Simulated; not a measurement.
# Si2LuPt2, PBE: a self-consistent calculation at fixed positions

Program: an electronic-structure code (development build), plane waves with its own PAW datasets. The cell matches entry 1538219 of the Crystallography Open Database, at 0.998 times its volume per atom.

## Input

Lengths are in Å, energies in eV and positions fractional. Keys for the starting density, mixing and convergence are left out.

```yaml
crystal:
  lattice:
    - [0.0, 4.092052, 0.0]
    - [4.092052, 0.0, 0.0]
    - [2.046026, 2.046026, -4.96553]
  atoms:
    - { symbol: Si, position: [0.37, 0.37, 0.26] }
    - { symbol: Si, position: [0.63, 0.63, 0.74] }
    - { symbol: Lu, position: [0.0, 0.0, 0.0] }
    - { symbol: Pt, position: [0.75, 0.25, 0.5] }
    - { symbol: Pt, position: [0.25, 0.75, 0.5] }
kpoints:
  mp_grid: { grid: [5, 5, 4], shift: [0.5, 0.5, 0.5] }
magnetization:
  spin_polarized: false
scf:
  occupations: { method: methfessel_paxton, width: 0.0515 }
  lower_state_search: "off"
hamiltonian:
  pseudopotentials: { kind: paw }
  xc: pbe
basis:
  ecutwfc: 420
```

## Result

- Free energy: -41054.3475 eV per cell, -8210.8695 eV per atom (its zero depends on the PAW datasets)
- Energy extrapolated to zero smearing: -41054.3473 eV per cell
- Valence electrons: 69
- k-points at the start of the run: 30
- Spin: not polarised

Electrons near each atom are the smooth valence density's integral over a sphere (radii in Å: Si 1.40, Lu 1.40, Pt 1.40). The spheres may overlap, only waves up to 11 Å⁻¹ are summed, and the values aren't ionic charges.

| Atom | Electrons |
|---|---|
| Si 1 | 4.04 |
| Si 2 | 4.04 |
| Lu 3 | 22.80 |
| Pt 4 | 17.44 |
| Pt 5 | 17.44 |

Long-wave Fourier components of the smooth valence density, as its integral over the cell times exp(-iG·r), in electrons:

| h k l | d, Å | Re | Im |
|---|---|---|---|
| 0 0 1 | 4.965 | -8.65 | 0.00 |
| 0 1 0 | 3.784 | 16.8 | 0.00 |
| 0 1 1 | 3.784 | 16.8 | 0.00 |
| 1 0 0 | 3.784 | 16.8 | 0.00 |
| 1 0 1 | 3.784 | 16.8 | 0.00 |
| 1 1 1 | 2.893 | -2.37 | 0.00 |
| 1 -1 0 | 2.893 | -2.36 | 0.00 |
| 0 1 2 | 2.574 | 16.5 | 0.00 |
| 0 1 -1 | 2.574 | 16.5 | 0.00 |
| 1 0 2 | 2.574 | 16.5 | 0.00 |
| 1 0 -1 | 2.574 | 16.5 | 0.00 |
| 1 1 0 | 2.500 | 32.9 | 0.00 |
| 1 1 2 | 2.500 | 32.9 | 0.00 |
| 1 -1 1 | 2.500 | 32.9 | 0.00 |

This state isn't known to be the ground state.
